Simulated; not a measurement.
# Fe4Yb2, PBE: a self-consistent calculation at fixed positions

Program: an electronic-structure code (development build), plane waves with its own PAW datasets. The cell matches entry 1523019 of the Crystallography Open Database, at 1.045 times its volume per atom.

## Input

Lengths are in Å, energies in eV and positions fractional. Keys for the starting density, mixing and convergence are left out.

```yaml
crystal:
  lattice:
    - [0.0, 3.669311, 3.669311]
    - [3.669311, 0.0, 3.669311]
    - [3.669311, 3.669311, 0.0]
  atoms:
    - { symbol: Fe, position: [0.625, 0.625, 0.625] }
    - { symbol: Fe, position: [0.125, 0.625, 0.625] }
    - { symbol: Fe, position: [0.625, 0.625, 0.125] }
    - { symbol: Fe, position: [0.625, 0.125, 0.625] }
    - { symbol: Yb, position: [0.0, 0.0, 0.0] }
    - { symbol: Yb, position: [0.25, 0.25, 0.25] }
kpoints:
  mp_grid: { grid: [4, 4, 4], shift: [0.0, 0.0, 0.0] }
magnetization:
  spin_polarized: false
scf:
  occupations: { method: fermi_dirac }
  lower_state_search: "off"
hamiltonian:
  pseudopotentials: { kind: paw }
  xc: pbe
basis:
  ecutwfc: 420
```

## Result

- Free energy: -45510.4102 eV per cell, -7585.0684 eV per atom (its zero depends on the PAW datasets)
- Energy extrapolated to zero smearing: -45510.0825 eV per cell
- Valence electrons: 112
- k-points at the start of the run: 8
- Spin: not polarised

Electrons near each atom are the smooth valence density's integral over a sphere (radii in Å: Fe 1.40, Yb 1.40). The spheres may overlap, only waves up to 11 Å⁻¹ are summed, and the values aren't ionic charges.

| Atom | Electrons |
|---|---|
| Fe 1 | 15.66 |
| Fe 2 | 15.66 |
| Fe 3 | 15.66 |
| Fe 4 | 15.66 |
| Yb 5 | 22.17 |
| Yb 6 | 22.17 |

Long-wave Fourier components of the smooth valence density, as its integral over the cell times exp(-iG·r), in electrons:

| h k l | d, Å | Re | Im |
|---|---|---|---|
| 0 0 1 | 4.237 | 0.45 | -0.45 |
| 0 1 0 | 4.237 | 0.45 | -0.45 |
| 1 0 0 | 4.237 | 0.45 | -0.45 |
| 1 1 1 | 4.237 | 0.45 | 0.45 |
| 0 1 -1 | 2.595 | 29.7 | 0.00 |
| 1 0 -1 | 2.595 | 29.7 | 0.00 |
| 1 1 2 | 2.595 | 29.7 | 0.00 |
| 1 2 1 | 2.595 | 29.7 | 0.00 |
| 1 -1 0 | 2.595 | 29.7 | 0.00 |
| 2 1 1 | 2.595 | 29.7 | 0.00 |
| 0 1 2 | 2.213 | 26.1 | 26.1 |
| 0 2 1 | 2.213 | 26.1 | 26.1 |
| 1 0 2 | 2.213 | 26.1 | 26.1 |
| 1 1 -1 | 2.213 | 26.1 | -26.1 |

This state isn't known to be the ground state.
